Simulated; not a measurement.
# Sr4As4, PBE: a self-consistent calculation at fixed positions

Program: an electronic-structure code (development build), plane waves with its own PAW datasets. The cell is a slab in vacuum. It was generated, and needn't be a real material.

## Input

Lengths are in Å, energies in eV and positions fractional. Keys for the starting density, mixing and convergence are left out.

```yaml
crystal:
  lattice:
    - [4.342464, 0.0, 0.0]
    - [-0.000573, 6.22034, 0.0]
    - [0.0, 0.0, 17.117789]
  atoms:
    - { symbol: Sr, position: [0.228602, 0.265322, 0.059098] }
    - { symbol: Sr, position: [0.751314, 0.755698, 0.201235] }
    - { symbol: Sr, position: [0.232153, 0.260709, 0.319908] }
    - { symbol: Sr, position: [0.723818, 0.753222, 0.443055] }
    - { symbol: As, position: [0.224692, 0.772693, 0.065946] }
    - { symbol: As, position: [0.756029, 0.23616, 0.189985] }
    - { symbol: As, position: [0.237422, 0.763478, 0.320775] }
    - { symbol: As, position: [0.749337, 0.239923, 0.445648] }
kpoints:
  mp_grid: { grid: [4, 3, 1], shift: [0.5, 0.5, 0.0] }
magnetization:
  spin_polarized: false
scf:
  occupations: { method: fermi_dirac }
  lower_state_search: "off"
hamiltonian:
  pseudopotentials: { kind: paw }
  xc: pbe
basis:
  ecutwfc: 420
```

## Result

- Free energy: -33605.2444 eV per cell, -4200.6556 eV per atom (its zero depends on the PAW datasets)
- Energy extrapolated to zero smearing: -33605.0335 eV per cell
- Valence electrons: 100
- k-points at the start of the run: 6
- Spin: not polarised

Electrons near each atom are the smooth valence density's integral over a sphere (radii in Å: Sr 1.40, As 1.40). The spheres may overlap, only waves up to 11 Å⁻¹ are summed, and the values aren't ionic charges.

| Atom | Electrons |
|---|---|
| Sr 1 | 8.03 |
| Sr 2 | 8.10 |
| Sr 3 | 8.09 |
| Sr 4 | 8.05 |
| As 5 | 13.82 |
| As 6 | 14.00 |
| As 7 | 14.09 |
| As 8 | 13.86 |

Long-wave Fourier components of the smooth valence density, as the integral over the cell of the density times exp(-iG·r), in electrons:

| h k l | d, Å | Re | Im |
|---|---|---|---|
| 0 0 1 | 17.118 | -2.58 | -63.1 |
| 0 0 2 | 8.559 | 1.45 | 1.34 |
| 0 1 0 | 6.220 | 4.35 | -0.02 |
| 0 1 1 | 5.846 | 1.21 | 3.00 |
| 0 1 -1 | 5.846 | -0.45 | 8.49 |
| 0 0 3 | 5.706 | -0.68 | -22.4 |
| 0 1 2 | 5.032 | -1.38 | -1.92 |
| 0 1 -2 | 5.032 | 1.58 | -0.52 |
| 1 0 0 | 4.343 | 3.95 | 0.18 |
| 0 0 4 | 4.279 | 1.84 | -0.27 |
| 1 0 1 | 4.209 | 2.87 | -22.5 |
| 1 0 -1 | 4.209 | 3.20 | -17.1 |
| 0 1 3 | 4.205 | 0.25 | 15.0 |
| 0 1 -3 | 4.205 | -1.66 | 17.2 |

This state isn't known to be the ground state.
